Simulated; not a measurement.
# In6CaPb, PBEsol: a self-consistent calculation at fixed positions

Program: an electronic-structure code (development build), plane waves with its own PAW datasets. The cell is a known structure type with other elements put in, at an estimated volume. It was generated, and needn't be a real material.

## Input

Lengths are in Å, energies in eV and positions fractional. Keys for the starting density, mixing and convergence are left out.

```yaml
crystal:
  lattice:
    - [0.0, 5.083521, 5.083521]
    - [5.083521, 0.0, 5.083521]
    - [5.083521, 5.083521, 0.0]
  atoms:
    - { symbol: In, position: [0.75, 0.25, 0.25] }
    - { symbol: In, position: [0.25, 0.75, 0.25] }
    - { symbol: In, position: [0.25, 0.75, 0.75] }
    - { symbol: In, position: [0.75, 0.25, 0.75] }
    - { symbol: In, position: [0.25, 0.25, 0.75] }
    - { symbol: In, position: [0.75, 0.75, 0.25] }
    - { symbol: Ca, position: [0.5, 0.5, 0.5] }
    - { symbol: Pb, position: [0.0, 0.0, 0.0] }
kpoints:
  mp_grid: { grid: [3, 3, 3], shift: [0.0, 0.0, 0.0] }
magnetization:
  spin_polarized: false
scf:
  occupations: { method: tetrahedron }
  lower_state_search: "off"
hamiltonian:
  pseudopotentials: { kind: paw }
  xc: pbesol
basis:
  ecutwfc: 420
```

## Result

- Free energy: -46690.9429 eV per cell, -5836.3679 eV per atom (its zero depends on the PAW datasets)
- Valence electrons: 102
- k-points at the start of the run: 4
- Spin: not polarised

Electrons near each atom are the smooth valence density's integral over a sphere (radii in Å: In 1.40, Ca 1.40, Pb 1.40). The spheres may overlap, only waves up to 11 Å⁻¹ are summed, and the values aren't ionic charges.

| Atom | Electrons |
|---|---|
| In 1 | 11.58 |
| In 2 | 11.58 |
| In 3 | 11.58 |
| In 4 | 11.58 |
| In 5 | 11.58 |
| In 6 | 11.58 |
| Ca 7 | 9.37 |
| Pb 8 | 12.86 |

Long-wave Fourier components of the smooth valence density, as its integral over the cell times exp(-iG·r), in electrons:

| h k l | d, Å | Re | Im |
|---|---|---|---|
| 0 0 1 | 5.870 | 3.10 | 0.00 |
| 0 1 0 | 5.870 | 3.10 | 0.00 |
| 1 0 0 | 5.870 | 3.10 | 0.00 |
| 1 1 1 | 5.870 | 3.10 | 0.00 |
| 0 1 1 | 5.083 | 39.8 | 0.00 |
| 1 0 1 | 5.083 | 39.8 | 0.00 |
| 1 1 0 | 5.083 | 39.8 | 0.00 |
| 0 1 -1 | 3.595 | -1.78 | 0.00 |
| 1 0 -1 | 3.595 | -1.78 | 0.00 |
| 1 1 2 | 3.595 | -1.78 | 0.00 |
| 1 2 1 | 3.595 | -1.78 | 0.00 |
| 1 -1 0 | 3.595 | -1.78 | 0.00 |
| 2 1 1 | 3.595 | -1.78 | 0.00 |
| 0 1 2 | 3.066 | 2.02 | 0.00 |

This state isn't known to be the ground state.
